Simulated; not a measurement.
# Sr2F2Cl2, a composed functional: a self-consistent calculation at fixed positions

Program: an electronic-structure code (development build), plane waves with its own PAW datasets. The cell is strained, with displaced atoms. It was generated, and needn't be a real material.

## Input

Lengths are in Å, energies in eV and positions fractional. Keys for the starting density, mixing and convergence are left out.

```yaml
crystal:
  lattice:
    - [4.043643, -0.006749, 0.009863]
    - [-0.006749, 4.034932, 0.012859]
    - [0.016632, 0.021686, 6.80249]
  atoms:
    - { symbol: Sr, position: [0.249529, 0.255431, 0.145146] }
    - { symbol: Sr, position: [0.709792, 0.655113, 0.796725] }
    - { symbol: F, position: [0.737314, 0.321613, 0.009758] }
    - { symbol: F, position: [0.265068, 0.76666, 0.040715] }
    - { symbol: Cl, position: [0.268899, 0.185007, 0.658904] }
    - { symbol: Cl, position: [0.696267, 0.68835, 0.32338] }
kpoints:
  mp_grid: { grid: [5, 5, 3], shift: [0.5, 0.0, 0.0] }
magnetization:
  spin_polarized: false
scf:
  occupations: { method: fermi_dirac, width: 0.0574 }
  lower_state_search: "off"
hamiltonian:
  pseudopotentials: { kind: paw }
  xc: { exchange: { b88: 0.66, rpbe: 0.34 }, correlation: lyp }
basis:
  ecutwfc: 420
```

## Result

- Free energy: -10910.9391 eV per cell, -1818.4898 eV per atom (its zero depends on the PAW datasets)
- Energy extrapolated to zero smearing: -10910.9391 eV per cell
- Valence electrons: 48
- k-points at the start of the run: 38
- Spin: not polarised

Electrons near each atom are the smooth valence density's integral over a sphere (radii in Å: Sr 1.40, F 0.96, Cl 1.28). The spheres may overlap, only waves up to 11 Å⁻¹ are summed, and the values aren't ionic charges.

| Atom | Electrons |
|---|---|
| Sr 1 | 8.39 |
| Sr 2 | 8.30 |
| F 3 | 6.87 |
| F 4 | 6.83 |
| Cl 5 | 6.30 |
| Cl 6 | 6.32 |

Long-wave Fourier components of the smooth valence density, as its integral over the cell times exp(-iG·r), in electrons:

| h k l | d, Å | Re | Im |
|---|---|---|---|
| 0 0 1 | 6.802 | 14.5 | -1.22 |
| 1 0 0 | 4.044 | -4.85 | -0.44 |
| 0 1 0 | 4.035 | -5.68 | -0.41 |
| 1 0 1 | 3.483 | -3.79 | -1.55 |
| 0 1 1 | 3.480 | -3.75 | -1.23 |
| 1 0 -1 | 3.468 | 2.82 | -0.90 |
| 0 1 -1 | 3.461 | -2.55 | -1.49 |
| 0 0 2 | 3.401 | 0.87 | -6.26 |
| 1 -1 0 | 2.861 | 4.74 | -5.95 |
| 1 1 0 | 2.851 | -2.67 | -9.33 |
| 1 -1 -1 | 2.638 | -10.9 | -3.65 |
| 1 1 1 | 2.637 | 10.5 | -3.72 |
| 1 -1 1 | 2.636 | -6.20 | -0.59 |
| 1 1 -1 | 2.622 | 7.35 | -1.01 |

This state isn't known to be the ground state.
